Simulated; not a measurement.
# Pb4F2O2Cl2, PBE: a self-consistent calculation at fixed positions

Program: an electronic-structure code (development build), plane waves with its own PAW datasets. The cell is a crystal's, with a point defect. It was generated, and needn't be a real material.

## Input

Lengths are in Å, energies in eV and positions fractional. Keys for the starting density, mixing and convergence are left out.

```yaml
crystal:
  lattice:
    - [-5.692098, 0.039492, 0.056468]
    - [0.039525, -5.637146, -0.014697]
    - [-0.081642, 2.834665, 6.223958]
  atoms:
    - { symbol: Pb, position: [0.779875, 0.86356, 0.255246] }
    - { symbol: Pb, position: [0.198453, 0.427306, 0.285188] }
    - { symbol: Pb, position: [0.782335, 0.582458, 0.705525] }
    - { symbol: F, position: [0.23082, 0.11478, 0.699737] }
    - { symbol: O, position: [0.011062, 0.239077, 0.500189] }
    - { symbol: O, position: [0.972305, 0.746532, 0.503283] }
    - { symbol: Pb, position: [0.50404, 0.288216, 0.524269] }
    - { symbol: F, position: [0.477784, 0.797413, 0.515329] }
    - { symbol: Cl, position: [0.765356, 0.2594, 0.995008] }
    - { symbol: Cl, position: [0.217386, 0.762589, 0.993263] }
kpoints:
  mp_grid: { grid: [3, 4, 3], shift: [0.0, 0.5, 0.5] }
magnetization:
  spin_polarized: false
scf:
  occupations: { method: gaussian, width: 0.025 }
  lower_state_search: "off"
hamiltonian:
  pseudopotentials: { kind: paw }
  xc: pbe
basis:
  ecutwfc: 420
```

## Result

- Free energy: -52530.3979 eV per cell, -5253.0398 eV per atom (its zero depends on the PAW datasets)
- Energy extrapolated to zero smearing: -52530.3979 eV per cell
- Valence electrons: 96
- k-points at the start of the run: 18
- Spin: not polarised

Electrons near each atom are the smooth valence density's integral over a sphere (radii in Å: Pb 1.40, F 0.96, O 0.95, Cl 1.28). The spheres may overlap, only waves up to 11 Å⁻¹ are summed, and the values aren't ionic charges.

| Atom | Electrons |
|---|---|
| Pb 1 | 11.89 |
| Pb 2 | 11.97 |
| Pb 3 | 12.28 |
| F 4 | 6.58 |
| O 5 | 5.52 |
| O 6 | 5.56 |
| Pb 7 | 12.27 |
| F 8 | 6.64 |
| Cl 9 | 6.14 |
| Cl 10 | 6.14 |

Long-wave Fourier components of the smooth valence density, as its integral over the cell times exp(-iG·r), in electrons:

| h k l | d, Å | Re | Im |
|---|---|---|---|
| 0 0 1 | 6.216 | -25.7 | -2.38 |
| 1 0 0 | 5.691 | 3.85 | 4.81 |
| 0 1 -1 | 5.143 | 0.14 | 6.81 |
| 0 1 0 | 5.124 | -7.32 | 0.06 |
| 1 0 1 | 4.239 | 2.73 | -2.99 |
| 1 0 -1 | 4.157 | 7.71 | 5.15 |
| 1 -1 1 | 3.856 | 14.1 | 1.47 |
| 1 -1 0 | 3.816 | 8.38 | -3.66 |
| 1 1 0 | 3.800 | -11.9 | 4.11 |
| 1 1 -1 | 3.777 | -11.2 | -4.26 |
| 0 1 -2 | 3.347 | 4.00 | -4.05 |
| 0 1 1 | 3.331 | 5.04 | 2.01 |
| 0 0 2 | 3.108 | 3.65 | -6.53 |
| 1 -1 2 | 2.916 | -28.8 | -7.45 |

This state isn't known to be the ground state.
